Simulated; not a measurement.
# La3NAl, PBE: a self-consistent calculation at fixed positions

Program: an electronic-structure code (development build), plane waves with its own PAW datasets. The cell is a known structure type with other elements put in, at an estimated volume. It was generated, and needn't be a real material.

## Input

Lengths are in Å, energies in eV and positions fractional. Keys for the starting density, mixing and convergence are left out.

```yaml
crystal:
  lattice:
    - [4.983309, 0.0, 0.0]
    - [0.0, 4.983309, 0.0]
    - [0.0, 0.0, 4.983309]
  atoms:
    - { symbol: La, position: [0.5, 0.5, 0.0] }
    - { symbol: La, position: [0.0, 0.5, 0.5] }
    - { symbol: La, position: [0.5, 0.0, 0.5] }
    - { symbol: "N", position: [0.5, 0.5, 0.5] }
    - { symbol: Al, position: [0.0, 0.0, 0.0] }
kpoints:
  mp_grid: { grid: [4, 4, 4], shift: [0.5, 0.5, 0.5] }
magnetization:
  spin_polarized: false
scf:
  occupations: { method: fermi_dirac, width: 0.0131 }
  lower_state_search: "off"
hamiltonian:
  pseudopotentials: { kind: paw }
  xc: pbe
basis:
  ecutwfc: 420
```

## Result

- Free energy: -19675.3745 eV per cell, -3935.0749 eV per atom (its zero depends on the PAW datasets)
- Energy extrapolated to zero smearing: -19675.3704 eV per cell
- Valence electrons: 41
- k-points at the start of the run: 4
- Spin: not polarised

Electrons near each atom are the smooth valence density's integral over a sphere (radii in Å: La 1.40, N 1.02, Al 1.40). The spheres may overlap, only waves up to 11 Å⁻¹ are summed, and the values aren't ionic charges.

| Atom | Electrons |
|---|---|
| La 1 | 8.34 |
| La 2 | 8.34 |
| La 3 | 8.34 |
| N 4 | 4.88 |
| Al 5 | 1.90 |

Long-wave Fourier components of the smooth valence density, as its integral over the cell times exp(-iG·r), in electrons:

| h k l | d, Å | Re | Im |
|---|---|---|---|
| 0 0 1 | 4.983 | -10.0 | 0.00 |
| 0 1 0 | 4.983 | -10.0 | 0.00 |
| 1 0 0 | 4.983 | -10.0 | 0.00 |
| 0 1 1 | 3.524 | -0.24 | 0.00 |
| 0 1 -1 | 3.524 | -0.24 | 0.00 |
| 1 0 1 | 3.524 | -0.24 | 0.00 |
| 1 0 -1 | 3.524 | -0.24 | 0.00 |
| 1 1 0 | 3.524 | -0.24 | 0.00 |
| 1 -1 0 | 3.524 | -0.24 | 0.00 |
| 1 1 1 | 2.877 | 8.13 | 0.00 |
| 1 1 -1 | 2.877 | 8.13 | 0.00 |
| 1 -1 1 | 2.877 | 8.13 | 0.00 |
| 1 -1 -1 | 2.877 | 8.13 | 0.00 |
| 0 0 2 | 2.492 | 11.3 | 0.00 |

This state isn't known to be the ground state.
